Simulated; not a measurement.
# Li2N2F6, revPBE: a self-consistent calculation at fixed positions

Program: an electronic-structure code (development build), plane waves with its own PAW datasets. The cell is a known structure type with other elements put in, then strained and with its atoms displaced. It was generated, and needn't be a real material.

## Input

Lengths are in Å, energies in eV and positions fractional. Keys for the starting density, mixing and convergence are left out.

```yaml
crystal:
  lattice:
    - [2.007133, -4.53117, -0.087675]
    - [-0.046857, 2.614523, -4.041162]
    - [6.120779, 0.029596, 0.088124]
  atoms:
    - { symbol: Li, position: [0.008061, 0.030297, 0.026282] }
    - { symbol: Li, position: [0.997273, 0.522813, 0.528834] }
    - { symbol: "N", position: [0.516168, 0.760619, 0.742232] }
    - { symbol: "N", position: [0.498507, 0.24975, 0.212867] }
    - { symbol: F, position: [0.025127, 0.776242, 0.753527] }
    - { symbol: F, position: [0.486506, 0.193955, 0.754824] }
    - { symbol: F, position: [0.005494, 0.279255, 0.768922] }
    - { symbol: F, position: [0.002745, 0.275711, 0.238925] }
    - { symbol: F, position: [0.486512, 0.762929, 0.225909] }
    - { symbol: F, position: [0.009635, 0.778428, 0.212562] }
kpoints:
  mp_grid: { grid: [5, 5, 4], shift: [0.5, 0.0, 0.5] }
magnetization:
  spin_polarized: false
scf:
  occupations: { method: fermi_dirac, width: 0.1371 }
  lower_state_search: "off"
hamiltonian:
  pseudopotentials: { kind: paw }
  xc: revpbe
basis:
  ecutwfc: 420
```

## Result

- Free energy: -6021.5898 eV per cell, -602.1590 eV per atom (its zero depends on the PAW datasets)
- Energy extrapolated to zero smearing: -6021.1998 eV per cell
- Valence electrons: 58
- k-points at the start of the run: 50
- Spin: not polarised

Electrons near each atom are the smooth valence density's integral over a sphere (radii in Å: Li 1.40, N 1.02, F 0.96). The spheres may overlap, only waves up to 11 Å⁻¹ are summed, and the values aren't ionic charges.

| Atom | Electrons |
|---|---|
| Li 1 | 4.83 |
| Li 2 | 3.56 |
| N 3 | 3.84 |
| N 4 | 3.84 |
| F 5 | 6.52 |
| F 6 | 6.49 |
| F 7 | 6.51 |
| F 8 | 6.53 |
| F 9 | 6.49 |
| F 10 | 6.53 |

Long-wave Fourier components of the smooth valence density, as its integral over the cell times exp(-iG·r), in electrons:

| h k l | d, Å | Re | Im |
|---|---|---|---|
| 0 0 1 | 5.474 | 4.87 | 0.33 |
| 1 0 1 | 4.160 | 1.25 | -0.44 |
| 0 1 0 | 4.106 | 2.88 | 0.27 |
| 1 -1 0 | 4.071 | -3.47 | 0.03 |
| 1 0 0 | 3.875 | 9.12 | -2.37 |
| 1 -1 1 | 3.753 | 8.78 | -1.96 |
| 0 1 1 | 3.695 | 8.35 | 0.36 |
| 0 1 -1 | 2.986 | -0.47 | -1.19 |
| 1 0 2 | 2.939 | -1.49 | 1.83 |
| 1 -1 -1 | 2.931 | -1.53 | 1.69 |
| 0 0 2 | 2.737 | -31.3 | -5.51 |
| 1 0 -1 | 2.653 | 0.61 | -0.32 |
| 1 -1 2 | 2.596 | 1.20 | -0.62 |
| 0 1 2 | 2.549 | 1.13 | -0.51 |

This state isn't known to be the ground state.
